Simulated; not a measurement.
# SiCo2Mn, PBE: a self-consistent calculation at fixed positions

Program: an electronic-structure code (development build), plane waves with its own PAW datasets. The cell is strained, with displaced atoms. It was generated, and needn't be a real material.

## Input

Lengths are in Å, energies in eV and positions fractional. Keys for the starting density, mixing and convergence are left out.

```yaml
crystal:
  lattice:
    - [-0.026273, 2.82005, 2.787474]
    - [2.765345, 0.002764, 2.758437]
    - [2.76908, 2.794748, -0.000971]
  atoms:
    - { symbol: Si, position: [0.443004, 0.498569, 0.483329] }
    - { symbol: Co, position: [0.283424, 0.240293, 0.279229], spin: 3, spin_axis: [1.0, 0.0, 0.0] }
    - { symbol: Co, position: [0.839006, 0.710149, 0.743618], spin: 3, spin_axis: [1.0, 0.0, 0.0] }
    - { symbol: Mn, position: [0.973498, 0.045542, 0.96536], spin: 4.5, spin_axis: [1.0, 0.0, 0.0] }
kpoints:
  mp_grid: { grid: [6, 6, 6], shift: [0.0, 0.5, 0.0] }
magnetization:
  noncollinear: true
  spin_orbit: false
  spin_spiral: { q: [0.0, 0.0, 0.0] }
scf:
  occupations: { method: gaussian, width: 0.0948 }
hamiltonian:
  pseudopotentials: { kind: paw }
  xc: pbe
basis:
  ecutwfc: 420
```

## Result

- Free energy: -14786.3410 eV per cell, -3696.5852 eV per atom (its zero depends on the PAW datasets)
- Energy extrapolated to zero smearing: -14786.3348 eV per cell
- Valence electrons: 53
- k-points at the start of the run: 108
- Spin: spinor wavefunctions

Electrons near each atom are the smooth valence density's integral over a sphere (radii in Å: Si 1.40, Co 1.39, Mn 1.40). The spheres may overlap, only waves up to 11 Å⁻¹ are summed, and the values aren't ionic charges. The spin moments are the program's own, under a smooth weight round each atom that overlaps its neighbours', so an atom can show some of a neighbour's spin and they needn't add up to the total. Each is in the spiral's frame at its atom.

| Atom | Electrons | Spin moment (x, y, z), μB |
|---|---|---|
| Si 1 | 4.58 | 0.06, 0.00, 0.00 |
| Co 2 | 17.45 | 1.07, 0.00, 0.00 |
| Co 3 | 17.52 | 1.04, 0.00, 0.00 |
| Mn 4 | 15.26 | 2.70, 0.00, 0.00 |

Long-wave Fourier components of the smooth valence density, as the integral over the cell of the density times exp(-iG·r), in electrons:

| h k l | d, Å | Re | Im |
|---|---|---|---|
| 1 0 0 | 3.249 | 13.8 | -0.43 |
| 0 0 1 | 3.210 | 6.34 | 2.43 |
| 1 1 1 | 3.208 | 10.5 | 0.17 |
| 0 1 0 | 3.204 | 6.62 | -3.47 |
| 1 0 1 | 2.806 | -11.8 | 15.1 |
| 0 1 1 | 2.780 | -12.9 | -2.59 |
| 1 1 0 | 2.773 | -12.9 | 4.71 |
| 1 -1 0 | 1.983 | 22.3 | -6.14 |
| 2 1 1 | 1.982 | 21.5 | -9.93 |
| 1 0 -1 | 1.974 | 24.5 | -5.93 |
| 1 1 2 | 1.967 | 24.3 | -4.50 |
| 0 1 -1 | 1.963 | 24.7 | 0.71 |
| 1 2 1 | 1.953 | 25.4 | -4.04 |
| 2 0 1 | 1.699 | 2.94 | 6.20 |

This state isn't known to be the ground state.
